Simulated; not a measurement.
# Pb2Sb2O4Cl2, Hartree-Fock: a self-consistent calculation at fixed positions

Program: an electronic-structure code (development build), plane waves with its own PAW datasets. The cell is a known structure type with other elements put in, then strained and with its atoms displaced. It was generated, and needn't be a real material.

## Input

Lengths are in Å, energies in eV and positions fractional. Keys for the starting density, mixing and convergence are left out.

```yaml
crystal:
  lattice:
    - [5.54171, -0.000385, -0.002667]
    - [2.771276, -6.061327, -0.005502]
    - [0.002593, -0.00371, -5.386881]
  atoms:
    - { symbol: Pb, position: [0.386541, 0.241417, 0.738266] }
    - { symbol: Pb, position: [0.61157, 0.750188, 0.257382] }
    - { symbol: Sb, position: [0.073193, 0.856718, 0.757826] }
    - { symbol: Sb, position: [0.927566, 0.148174, 0.24866] }
    - { symbol: O, position: [0.199122, 0.002776, 0.006427] }
    - { symbol: O, position: [0.797092, 0.999813, 0.508978] }
    - { symbol: O, position: [0.79677, 0.988422, 0.026748] }
    - { symbol: O, position: [0.243876, 0.992128, 0.514224] }
    - { symbol: Cl, position: [0.76172, 0.496572, 0.757867] }
    - { symbol: Cl, position: [0.26018, 0.495507, 0.238586] }
kpoints:
  mp_grid: { grid: [2, 2, 2], shift: [0, 0, 0] }
magnetization:
  spin_polarized: false
scf:
  occupations: { method: fermi_dirac }
hamiltonian:
  pseudopotentials: { kind: paw }
  xc: hf
basis:
  ecutwfc: 420
```

## Result

The hybrid ran on the mesh above. Its free energy and density were then corrected to a 4×3×4 mesh, by adding the change that a PBE run showed between the two meshes.

- Free energy: -40759.8086 eV per cell, -4075.9809 eV per atom (its zero depends on the PAW datasets)
- Valence electrons: 96
- k-points at the start of the run: 8
- Spin: not polarised

Electrons near each atom are the smooth valence density's integral over a sphere (radii in Å: Pb 1.40, Sb 1.40, O 0.95, Cl 1.28). The spheres may overlap, only waves up to 11 Å⁻¹ are summed, and the values aren't ionic charges.

| Atom | Electrons |
|---|---|
| Pb 1 | 11.68 |
| Pb 2 | 11.68 |
| Sb 3 | 13.56 |
| Sb 4 | 13.54 |
| O 5 | 5.99 |
| O 6 | 5.94 |
| O 7 | 5.95 |
| O 8 | 5.89 |
| Cl 9 | 6.30 |
| Cl 10 | 6.30 |

Long-wave Fourier components of the smooth valence density, as its integral over the cell times exp(-iG·r), in electrons:

| h k l | d, Å | Re | Im |
|---|---|---|---|
| 0 1 0 | 6.061 | 26.5 | 0.11 |
| 0 0 1 | 5.387 | 0.03 | -0.37 |
| 1 1 0 | 5.040 | 11.8 | -0.91 |
| 1 0 0 | 5.040 | 10.3 | -0.35 |
| 0 1 1 | 4.029 | 1.44 | 1.00 |
| 0 1 -1 | 4.024 | -2.06 | 0.19 |
| 1 1 1 | 3.683 | -10.5 | -0.35 |
| 1 0 1 | 3.681 | 15.1 | 0.48 |
| 1 0 -1 | 3.680 | -9.78 | -0.39 |
| 1 1 -1 | 3.678 | 14.3 | 1.15 |
| 1 2 0 | 3.265 | 19.0 | 0.56 |
| 1 -1 0 | 3.265 | 18.0 | -0.45 |
| 0 2 0 | 3.031 | 5.85 | 0.69 |
| 1 2 1 | 2.794 | -31.8 | 0.39 |

This state isn't known to be the ground state.
